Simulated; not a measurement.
# As2Mn2O7, PBE +U: a self-consistent calculation at fixed positions

Program: an electronic-structure code (development build), plane waves with its own PAW datasets. The cell is strained, with displaced atoms. It was generated, and needn't be a real material.

## Input

Lengths are in Å, energies in eV and positions fractional. Keys for the starting density, mixing and convergence are left out.

```yaml
crystal:
  lattice:
    - [3.313266, 4.315736, 0.091102]
    - [3.356811, -4.349281, 0.009761]
    - [0.975407, -0.048757, -4.538301]
  atoms:
    - { symbol: As, position: [0.767477, 0.779651, 0.387598], spin: 0.0 }
    - { symbol: As, position: [0.232693, 0.224663, 0.590254], spin: 0.0 }
    - { symbol: Mn, position: [0.706873, 0.329766, 0.000309], spin: 4.5 }
    - { symbol: Mn, position: [0.312467, 0.688088, 0.0001], spin: -4.5 }
    - { symbol: O, position: [0.604671, 0.626036, 0.717334], spin: 0.0 }
    - { symbol: O, position: [0.394618, 0.400371, 0.271785], spin: 0.0 }
    - { symbol: O, position: [0.995128, 0.988702, 0.511935], spin: 0.0 }
    - { symbol: O, position: [0.616062, 0.934168, 0.213222], spin: 0.0 }
    - { symbol: O, position: [0.088607, 0.398235, 0.795886], spin: 0.0 }
    - { symbol: O, position: [0.395112, 0.083881, 0.774061], spin: 0.0 }
    - { symbol: O, position: [0.931716, 0.617771, 0.205252], spin: 0.0 }
kpoints:
  mp_grid: { grid: [4, 4, 4], shift: [0.5, 0.5, 0.5] }
magnetization:
  spin_polarized: true
scf:
  occupations: { method: fermi_dirac, width: 0.1316 }
hamiltonian:
  pseudopotentials: { kind: paw }
  xc: pbe
  hubbard:
    projectors: all-electron-ortho-atomic
    sites: [{ species: Mn, l: d, u_eff: 2.17 }]
basis:
  ecutwfc: 420
```

## Result

- Free energy: -21476.8219 eV per cell, -1952.4384 eV per atom (its zero depends on the PAW datasets)
- Energy extrapolated to zero smearing: -21476.8218 eV per cell
- Valence electrons: 102
- k-points at the start of the run: 32
- Spin: collinear
- Total spin moment of the cell: about 0.0 μB

Electrons near each atom are the smooth valence density's integral over a sphere (radii in Å: As 1.40, Mn 1.40, O 0.95). The spheres may overlap, only waves up to 11 Å⁻¹ are summed, and the values aren't ionic charges. The spin moments are the program's own, from other spheres that don't overlap.

| Atom | Electrons | Spin moment, μB |
|---|---|---|
| As 1 | 17.67 | 0.00 |
| As 2 | 17.33 | 0.00 |
| Mn 3 | 14.11 | 4.15 |
| Mn 4 | 14.25 | -4.08 |
| O 5 | 5.86 | 0.00 |
| O 6 | 5.86 | -0.01 |
| O 7 | 6.01 | 0.00 |
| O 8 | 6.00 | 0.00 |
| O 9 | 5.81 | 0.00 |
| O 10 | 5.95 | 0.00 |
| O 11 | 5.85 | 0.00 |

Long-wave Fourier components of the smooth valence density, as its integral over the cell times exp(-iG·r), in electrons:

| h k l | d, Å | Re | Im |
|---|---|---|---|
| 0 1 0 | 5.236 | -8.34 | 1.54 |
| 1 0 0 | 5.206 | -7.65 | 0.32 |
| 0 0 1 | 4.552 | 3.41 | -0.89 |
| 1 -1 0 | 4.332 | 13.7 | 1.05 |
| 0 1 1 | 3.762 | -0.05 | 1.05 |
| 1 0 1 | 3.701 | 5.76 | 0.80 |
| 1 1 0 | 3.271 | -10.4 | 0.03 |
| 1 0 -1 | 3.206 | -27.6 | 1.33 |
| 0 1 -1 | 3.181 | -31.4 | 0.79 |
| 1 -1 -1 | 3.168 | -39.6 | 0.87 |
| 1 -1 1 | 3.108 | -38.2 | -0.23 |
| 1 1 1 | 2.942 | 41.6 | -1.83 |
| 1 -2 0 | 2.648 | 18.5 | -0.44 |
| 2 -1 0 | 2.636 | 13.8 | -1.79 |

This state isn't known to be the ground state.
